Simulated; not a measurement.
# Ge4Nd4Sn2, r2SCAN +U: a self-consistent calculation at fixed positions

Program: an electronic-structure code (development build), plane waves with its own PAW datasets. The cell is a known structure type with other elements put in, then strained and with its atoms displaced. It was generated, and needn't be a real material.

## Input

Lengths are in Å, energies in eV and positions fractional. Keys for the starting density, mixing and convergence are left out.

```yaml
crystal:
  lattice:
    - [7.521114, 0.070602, 0.347281]
    - [0.070602, 7.671513, 0.117726]
    - [0.200368, 0.067923, 4.29632]
  atoms:
    - { symbol: Ge, position: [0.386649, 0.885351, 0.02388] }
    - { symbol: Ge, position: [0.106965, 0.367796, 0.980989] }
    - { symbol: Ge, position: [0.616062, 0.093841, 0.015222] }
    - { symbol: Ge, position: [0.892534, 0.632428, 0.026452] }
    - { symbol: Nd, position: [0.168695, 0.704879, 0.501696], spin: 3.0 }
    - { symbol: Nd, position: [0.31877, 0.202015, 0.515436], spin: 3.0 }
    - { symbol: Nd, position: [0.840675, 0.317433, 0.473668], spin: 3.0 }
    - { symbol: Nd, position: [0.70429, 0.817916, 0.468056], spin: 3.0 }
    - { symbol: Sn, position: [0.027006, 0.987743, 0.017964] }
    - { symbol: Sn, position: [0.499061, 0.542181, 0.967435] }
kpoints:
  mp_grid: { grid: [3, 3, 4], shift: [0.5, 0.0, 0.0] }
magnetization:
  spin_polarized: true
scf:
  occupations: { method: fermi_dirac }
  lower_state_search: full
hamiltonian:
  pseudopotentials: { kind: paw }
  xc: r2scan
  hubbard:
    projectors: all-electron-ortho-atomic
    sites: [{ species: Nd, l: f, u_eff: 7.07 }]
basis:
  ecutwfc: 500
```

## Result

- Free energy: -58674.8749 eV per cell, -5867.4875 eV per atom (its zero depends on the PAW datasets)
- Energy extrapolated to zero smearing: -58674.8182 eV per cell
- Valence electrons: 140
- k-points at the start of the run: 19
- Spin: collinear
- Total spin moment of the cell: about 0.0 μB

Electrons near each atom are the smooth valence density's integral over a sphere (radii in Å: Ge 1.40, Nd 1.40, Sn 1.40). The spheres may overlap, only waves up to 11 Å⁻¹ are summed, and the values aren't ionic charges. The spin moments are the program's own, from other spheres that don't overlap.

| Atom | Electrons | Spin moment, μB |
|---|---|---|
| Ge 1 | 13.19 | 0.01 |
| Ge 2 | 13.17 | -0.01 |
| Ge 3 | 13.08 | -0.01 |
| Ge 4 | 13.18 | 0.01 |
| Nd 5 | 11.51 | -3.05 |
| Nd 6 | 11.46 | 3.04 |
| Nd 7 | 11.46 | 3.04 |
| Nd 8 | 11.56 | -3.02 |
| Sn 9 | 12.34 | 0.00 |
| Sn 10 | 12.24 | 0.00 |

Long-wave Fourier components of the smooth valence density, as its integral over the cell times exp(-iG·r), in electrons:

| h k l | d, Å | Re | Im |
|---|---|---|---|
| 0 1 0 | 7.668 | 3.73 | 5.74 |
| 1 0 0 | 7.496 | 4.54 | -1.75 |
| 1 1 0 | 5.405 | -14.2 | -2.73 |
| 1 -1 0 | 5.317 | -8.67 | 1.10 |
| 0 0 1 | 4.281 | 29.5 | -4.77 |
| 1 0 1 | 3.874 | 2.91 | -3.49 |
| 0 2 0 | 3.834 | -3.33 | 0.64 |
| 0 1 1 | 3.786 | 6.24 | -0.51 |
| 2 0 0 | 3.748 | 6.50 | -0.99 |
| 0 1 -1 | 3.691 | -0.47 | 8.65 |
| 1 0 -1 | 3.578 | -6.72 | 0.50 |
| 1 1 1 | 3.509 | -1.94 | -2.60 |
| 1 2 0 | 3.436 | 2.63 | 9.12 |
| 1 -1 1 | 3.410 | -2.96 | 6.47 |

This state isn't known to be the ground state. An open f shell has many self-consistent states, and a run often ends in a higher one.
